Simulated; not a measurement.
# TeRb, r2SCAN: a self-consistent calculation at fixed positions

Program: an electronic-structure code (development build), plane waves with its own PAW datasets. The cell is a crystal's, with a point defect. It was generated, and needn't be a real material.

## Input

Lengths are in Å, energies in eV and positions fractional. Keys for the starting density, mixing and convergence are left out.

```yaml
crystal:
  lattice:
    - [-0.124227, 4.147746, 4.121072]
    - [4.164761, -0.079546, 4.076391]
    - [4.142472, 4.080776, -0.057257]
  atoms:
    - { symbol: Te, position: [0.012062, 0.036327, 0.97575] }
    - { symbol: Rb, position: [0.227761, 0.267134, 0.25417] }
kpoints:
  mp_grid: { grid: [4, 4, 4], shift: [0.0, 0.0, 0.5] }
magnetization:
  spin_polarized: false
scf:
  occupations: { method: fermi_dirac }
  lower_state_search: "off"
hamiltonian:
  pseudopotentials: { kind: paw }
  xc: r2scan
basis:
  ecutwfc: 500
```

## Result

- Free energy: -10273.4645 eV per cell, -5136.7323 eV per atom (its zero depends on the PAW datasets)
- Energy extrapolated to zero smearing: -10273.3513 eV per cell
- Valence electrons: 25
- k-points at the start of the run: 32
- Spin: not polarised

Electrons near each atom are the smooth valence density's integral over a sphere (radii in Å: Te 1.40, Rb 1.40). The spheres may overlap, only waves up to 11 Å⁻¹ are summed, and the values aren't ionic charges.

| Atom | Electrons |
|---|---|
| Te 1 | 14.02 |
| Rb 2 | 7.46 |

Long-wave Fourier components of the smooth valence density, as its integral over the cell times exp(-iG·r), in electrons:

| h k l | d, Å | Re | Im |
|---|---|---|---|
| 1 0 0 | 4.899 | 13.8 | -7.26 |
| 0 1 0 | 4.830 | 11.8 | -9.16 |
| 0 0 1 | 4.797 | 12.5 | -4.31 |
| 1 1 1 | 4.710 | 12.5 | 4.26 |
| 0 1 1 | 4.213 | 6.17 | -0.13 |
| 1 0 1 | 4.152 | 6.11 | 0.25 |
| 1 1 0 | 4.126 | 5.55 | -3.72 |
| 1 -1 0 | 3.010 | 13.4 | 2.45 |
| 1 0 -1 | 2.985 | 13.2 | -1.42 |
| 0 1 -1 | 2.932 | 12.5 | -3.73 |
| 2 1 1 | 2.921 | 12.9 | -1.48 |
| 1 2 1 | 2.912 | 12.5 | -3.79 |
| 1 1 2 | 2.907 | 13.1 | -0.08 |
| 1 -1 -1 | 2.574 | 7.12 | 3.21 |

This state isn't known to be the ground state.
